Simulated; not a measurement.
# Se2Cu3Cl2O6, r2SCAN: a self-consistent calculation at fixed positions

Program: an electronic-structure code (development build), plane waves with its own PAW datasets. The cell is strained, with displaced atoms. It was generated, and needn't be a real material.

## Input

Lengths are in Å, energies in eV and positions fractional. Keys for the starting density, mixing and convergence are left out.

```yaml
crystal:
  lattice:
    - [4.524424, 3.098924, -0.077733]
    - [4.539998, -3.121305, -0.027196]
    - [2.744647, 0.051259, -7.180871]
  atoms:
    - { symbol: Se, position: [0.834317, 0.836084, 0.741878] }
    - { symbol: Se, position: [0.155095, 0.155507, 0.273894] }
    - { symbol: Cu, position: [0.00225, 0.002358, 0.012574] }
    - { symbol: Cu, position: [0.441401, 0.421801, 0.80096] }
    - { symbol: Cu, position: [0.564723, 0.579073, 0.172471] }
    - { symbol: Cl, position: [0.299176, 0.290383, 0.630157] }
    - { symbol: Cl, position: [0.699072, 0.717117, 0.366787] }
    - { symbol: O, position: [0.743284, 0.113949, 0.838675] }
    - { symbol: O, position: [0.874452, 0.29108, 0.144751] }
    - { symbol: O, position: [0.283965, 0.881357, 0.152819] }
    - { symbol: O, position: [0.129999, 0.721235, 0.851522] }
    - { symbol: O, position: [0.333627, 0.348281, 0.143542] }
    - { symbol: O, position: [0.648769, 0.639252, 0.876238] }
kpoints:
  mp_grid: { grid: [4, 4, 3], shift: [0.0, 0.5, 0.5] }
magnetization:
  spin_polarized: false
scf:
  occupations: { method: cold, width: 0.0488 }
  lower_state_search: "off"
hamiltonian:
  pseudopotentials: { kind: paw }
  xc: r2scan
basis:
  ecutwfc: 500
```

## Result

- Free energy: -36421.7939 eV per cell, -2801.6765 eV per atom (its zero depends on the PAW datasets)
- Energy extrapolated to zero smearing: -36421.7945 eV per cell
- Valence electrons: 139
- k-points at the start of the run: 24
- Spin: not polarised

Electrons near each atom are the smooth valence density's integral over a sphere (radii in Å: Se 1.40, Cu 1.40, Cl 1.28, O 0.95). The spheres may overlap, only waves up to 11 Å⁻¹ are summed, and the values aren't ionic charges.

| Atom | Electrons |
|---|---|
| Se 1 | 16.31 |
| Se 2 | 16.27 |
| Cu 3 | 18.71 |
| Cu 4 | 18.86 |
| Cu 5 | 19.07 |
| Cl 6 | 6.27 |
| Cl 7 | 6.20 |
| O 8 | 5.76 |
| O 9 | 5.69 |
| O 10 | 5.75 |
| O 11 | 5.65 |
| O 12 | 5.83 |
| O 13 | 5.80 |

Long-wave Fourier components of the smooth valence density, as its integral over the cell times exp(-iG·r), in electrons:

| h k l | d, Å | Re | Im |
|---|---|---|---|
| 0 0 1 | 7.148 | 41.3 | -0.40 |
| 0 1 0 | 5.030 | -1.98 | 0.21 |
| 1 0 0 | 4.980 | -3.35 | 0.47 |
| 1 0 1 | 4.615 | -7.00 | -0.47 |
| 0 1 1 | 4.583 | -4.42 | 0.01 |
| 1 1 1 | 4.409 | -20.9 | -2.45 |
| 1 1 0 | 4.215 | 25.8 | -2.40 |
| 0 1 -1 | 3.764 | 11.5 | 4.55 |
| 1 0 -1 | 3.705 | 16.1 | 4.31 |
| 0 0 2 | 3.574 | -36.7 | -3.92 |
| 1 1 2 | 3.415 | -5.60 | -7.60 |
| 1 0 2 | 3.284 | 16.3 | 2.60 |
| 0 1 2 | 3.247 | 15.6 | 3.58 |
| 1 1 -1 | 3.158 | 80.1 | -3.01 |

This state isn't known to be the ground state.
